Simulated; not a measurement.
# Ni2F4, a composed functional: a self-consistent calculation at fixed positions

Program: an electronic-structure code (development build), plane waves with its own PAW datasets. The cell is a known structure type with other elements put in, at an estimated volume. It was generated, and needn't be a real material.

## Input

Lengths are in Å, energies in eV and positions fractional. Keys for the starting density, mixing and convergence are left out.

```yaml
crystal:
  lattice:
    - [4.474146, 0.0, 0.0]
    - [0.0, 4.425408, 0.0]
    - [-0.375887, 0.0, 3.214299]
  atoms:
    - { symbol: Ni, position: [0.0, 0.0, 0.0], spin: 2.0 }
    - { symbol: Ni, position: [0.5, 0.5, 0.5], spin: -2.0 }
    - { symbol: F, position: [0.3, 0.3, 0.044] }
    - { symbol: F, position: [0.2, 0.8, 0.456] }
    - { symbol: F, position: [0.7, 0.7, 0.956] }
    - { symbol: F, position: [0.8, 0.2, 0.544] }
kpoints:
  mp_grid: { grid: [2, 2, 3], shift: [0, 0, 0] }
magnetization:
  spin_polarized: true
scf:
  occupations: { method: fermi_dirac, width: 0.0175 }
hamiltonian:
  pseudopotentials: { kind: paw }
  xc: { exchange: pbe, correlation: pbe, exx: { coeff: 0.142 } }
basis:
  ecutwfc: 420
```

## Result

The hybrid ran on the mesh above. Its free energy and density were then corrected to a 4×4×6 mesh, by adding the change that a PBE run showed between the two meshes.

- Free energy: -14910.9234 eV per cell, -2485.1539 eV per atom (its zero depends on the PAW datasets)
- Valence electrons: 64
- k-points at the start of the run: 8
- Spin: collinear
- Total spin moment of the cell: about 0.0 μB

Electrons near each atom are the smooth valence density's integral over a sphere (radii in Å: Ni 1.38, F 0.96). The spheres may overlap, only waves up to 11 Å⁻¹ are summed, and the values aren't ionic charges. The spin moments are the program's own, from other spheres that don't overlap.

| Atom | Electrons | Spin moment, μB |
|---|---|---|
| Ni 1 | 18.08 | 1.66 |
| Ni 2 | 18.08 | -1.66 |
| F 3 | 6.80 | -0.03 |
| F 4 | 6.80 | 0.03 |
| F 5 | 6.80 | -0.03 |
| F 6 | 6.80 | 0.03 |

Long-wave Fourier components of the smooth valence density, as its integral over the cell times exp(-iG·r), in electrons:

| h k l | d, Å | Re | Im |
|---|---|---|---|
| 1 1 0 | 3.136 | 29.4 | 0.00 |
| 1 -1 0 | 3.136 | 29.4 | 0.00 |
| 1 0 -1 | 2.761 | 25.1 | 0.00 |
| 0 1 1 | 2.601 | 19.0 | 0.00 |
| 0 1 -1 | 2.601 | 19.0 | 0.00 |
| 1 0 1 | 2.472 | 13.5 | 0.00 |
| 1 1 -1 | 2.343 | -17.8 | 0.00 |
| 1 -1 -1 | 2.343 | 17.8 | 0.00 |
| 2 0 0 | 2.222 | 8.38 | 0.00 |
| 0 2 0 | 2.213 | 8.37 | 0.00 |
| 1 1 1 | 2.158 | -13.6 | 0.00 |
| 1 -1 1 | 2.158 | 13.6 | 0.00 |
| 2 1 0 | 1.986 | 8.86 | 0.00 |
| 2 -1 0 | 1.986 | -8.86 | 0.00 |

This state isn't known to be the ground state.
